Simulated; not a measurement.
# Au2I6Y2, LDA: a self-consistent calculation at fixed positions

Program: an electronic-structure code (development build), plane waves with its own PAW datasets. The cell is a known structure type with other elements put in, then strained and with its atoms displaced. It was generated, and needn't be a real material.

## Input

Lengths are in Å, energies in eV and positions fractional. Keys for the starting density, mixing and convergence are left out.

```yaml
crystal:
  lattice:
    - [-0.066618, 8.16636, 0.072144]
    - [7.990998, -0.066618, -0.130537]
    - [4.057462, 3.997218, -5.635279]
  atoms:
    - { symbol: Au, position: [0.001079, 0.996746, 0.003419] }
    - { symbol: Au, position: [0.506155, 0.49716, 0.000899] }
    - { symbol: I, position: [0.212482, 0.232579, 0.001083] }
    - { symbol: I, position: [0.220453, 0.771587, 0.005812] }
    - { symbol: I, position: [0.768086, 0.775073, 0.998767] }
    - { symbol: I, position: [0.774341, 0.230568, 0.000321] }
    - { symbol: I, position: [0.722205, 0.721981, 0.568611] }
    - { symbol: I, position: [0.287257, 0.282648, 0.428815] }
    - { symbol: "Y", position: [0.745906, 0.237371, 0.512752] }
    - { symbol: "Y", position: [0.25392, 0.756038, 0.488612] }
kpoints:
  mp_grid: { grid: [3, 3, 3], shift: [0.0, 0.0, 0.5] }
magnetization:
  spin_polarized: false
scf:
  occupations: { method: fermi_dirac, width: 0.0308 }
  lower_state_search: "off"
hamiltonian:
  pseudopotentials: { kind: paw }
  xc: lda
basis:
  ecutwfc: 420
```

## Result

- Free energy: -77354.7160 eV per cell, -7735.4716 eV per atom (its zero depends on the PAW datasets)
- Energy extrapolated to zero smearing: -77354.6994 eV per cell
- Valence electrons: 162
- k-points at the start of the run: 14
- Spin: not polarised

Electrons near each atom are the smooth valence density's integral over a sphere (radii in Å: Au 1.40, I 1.40, Y 1.40). The spheres may overlap, only waves up to 11 Å⁻¹ are summed, and the values aren't ionic charges.

| Atom | Electrons |
|---|---|
| Au 1 | 18.12 |
| Au 2 | 18.13 |
| I 3 | 15.14 |
| I 4 | 15.12 |
| I 5 | 15.11 |
| I 6 | 15.10 |
| I 7 | 15.18 |
| I 8 | 15.20 |
| Y 9 | 8.52 |
| Y 10 | 8.52 |

Long-wave Fourier components of the smooth valence density, as its integral over the cell times exp(-iG·r), in electrons:

| h k l | d, Å | Re | Im |
|---|---|---|---|
| 1 0 0 | 6.656 | 3.72 | 1.12 |
| 0 1 1 | 6.608 | 1.03 | -0.38 |
| 1 0 1 | 6.544 | 1.64 | 0.72 |
| 0 1 0 | 6.405 | 3.14 | 0.02 |
| 1 -1 0 | 5.756 | 46.4 | 0.35 |
| 1 1 1 | 5.664 | 46.4 | -3.19 |
| 0 0 1 | 5.603 | 47.8 | -1.12 |
| 1 -1 -1 | 4.090 | 20.8 | 0.59 |
| 2 0 1 | 4.082 | 19.9 | -6.24 |
| 1 1 2 | 4.006 | 20.9 | -1.70 |
| 0 2 1 | 3.993 | 18.6 | 2.62 |
| 1 1 0 | 3.961 | 19.9 | 0.57 |
| 1 -1 1 | 3.944 | 19.7 | 0.28 |
| 2 -1 0 | 3.510 | -10.4 | 1.33 |

This state isn't known to be the ground state.
